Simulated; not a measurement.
# Cl8Tl2PdAu2, a composed functional: a self-consistent calculation at fixed positions

Program: an electronic-structure code (development build), plane waves with its own PAW datasets. The cell is a known structure type with other elements put in, at an estimated volume. It was generated, and needn't be a real material.

## Input

Lengths are in Å, energies in eV and positions fractional. Keys for the starting density, mixing and convergence are left out.

```yaml
crystal:
  lattice:
    - [5.570499, 3.299729, 0.0]
    - [5.570499, -3.299729, 0.0]
    - [3.164748, 0.0, -9.026995]
  atoms:
    - { symbol: Cl, position: [0.9177, 0.9177, 0.695] }
    - { symbol: Cl, position: [0.0823, 0.0823, 0.305] }
    - { symbol: Tl, position: [0.3982, 0.3982, 0.8356] }
    - { symbol: Tl, position: [0.6018, 0.6018, 0.1644] }
    - { symbol: Pd, position: [0.0, 0.0, 0.0] }
    - { symbol: Cl, position: [0.3494, 0.3494, 0.494] }
    - { symbol: Cl, position: [0.6506, 0.6506, 0.506] }
    - { symbol: Au, position: [0.134, 0.134, 0.5993] }
    - { symbol: Au, position: [0.866, 0.866, 0.4007] }
    - { symbol: Cl, position: [0.8965, 0.3759, 0.8711] }
    - { symbol: Cl, position: [0.6241, 0.1035, 0.1289] }
    - { symbol: Cl, position: [0.1035, 0.6241, 0.1289] }
    - { symbol: Cl, position: [0.3759, 0.8965, 0.8711] }
kpoints:
  mp_grid: { grid: [3, 3, 2], shift: [0.0, 0.0, 0.0] }
magnetization:
  spin_polarized: false
scf:
  occupations: { method: fermi_dirac }
  lower_state_search: "off"
hamiltonian:
  pseudopotentials: { kind: paw }
  xc: { exchange: pbe, correlation: lyp }
basis:
  ecutwfc: 420
```

## Result

- Free energy: -64751.4127 eV per cell, -4980.8779 eV per atom (its zero depends on the PAW datasets)
- Energy extrapolated to zero smearing: -64751.2841 eV per cell
- Valence electrons: 138
- k-points at the start of the run: 8
- Spin: not polarised

Electrons near each atom are the smooth valence density's integral over a sphere (radii in Å: Cl 1.28, Tl 1.40, Pd 1.40, Au 1.40). The spheres may overlap, only waves up to 11 Å⁻¹ are summed, and the values aren't ionic charges.

| Atom | Electrons |
|---|---|
| Cl 1 | 6.22 |
| Cl 2 | 6.22 |
| Tl 3 | 11.11 |
| Tl 4 | 11.11 |
| Pd 5 | 17.54 |
| Cl 6 | 6.22 |
| Cl 7 | 6.22 |
| Au 8 | 17.79 |
| Au 9 | 17.79 |
| Cl 10 | 6.25 |
| Cl 11 | 6.25 |
| Cl 12 | 6.25 |
| Cl 13 | 6.25 |

Long-wave Fourier components of the smooth valence density, as its integral over the cell times exp(-iG·r), in electrons:

| h k l | d, Å | Re | Im |
|---|---|---|---|
| 0 0 1 | 9.027 | 0.65 | 0.00 |
| 0 1 0 | 5.590 | 24.6 | 0.00 |
| 1 0 0 | 5.590 | 24.6 | 0.00 |
| 1 1 1 | 5.383 | 30.0 | 0.00 |
| 1 1 0 | 5.257 | 16.6 | 0.00 |
| 0 1 1 | 5.177 | 13.1 | 0.00 |
| 1 0 1 | 5.177 | 13.1 | 0.00 |
| 0 0 2 | 4.513 | 16.5 | 0.00 |
| 0 1 -1 | 4.417 | -24.1 | 0.00 |
| 1 0 -1 | 4.417 | -24.1 | 0.00 |
| 1 1 2 | 4.174 | -14.8 | 0.00 |
| 1 1 -1 | 4.003 | 10.2 | 0.00 |
| 0 1 2 | 3.859 | 8.10 | 0.00 |
| 1 0 2 | 3.859 | 8.10 | 0.00 |

This state isn't known to be the ground state.
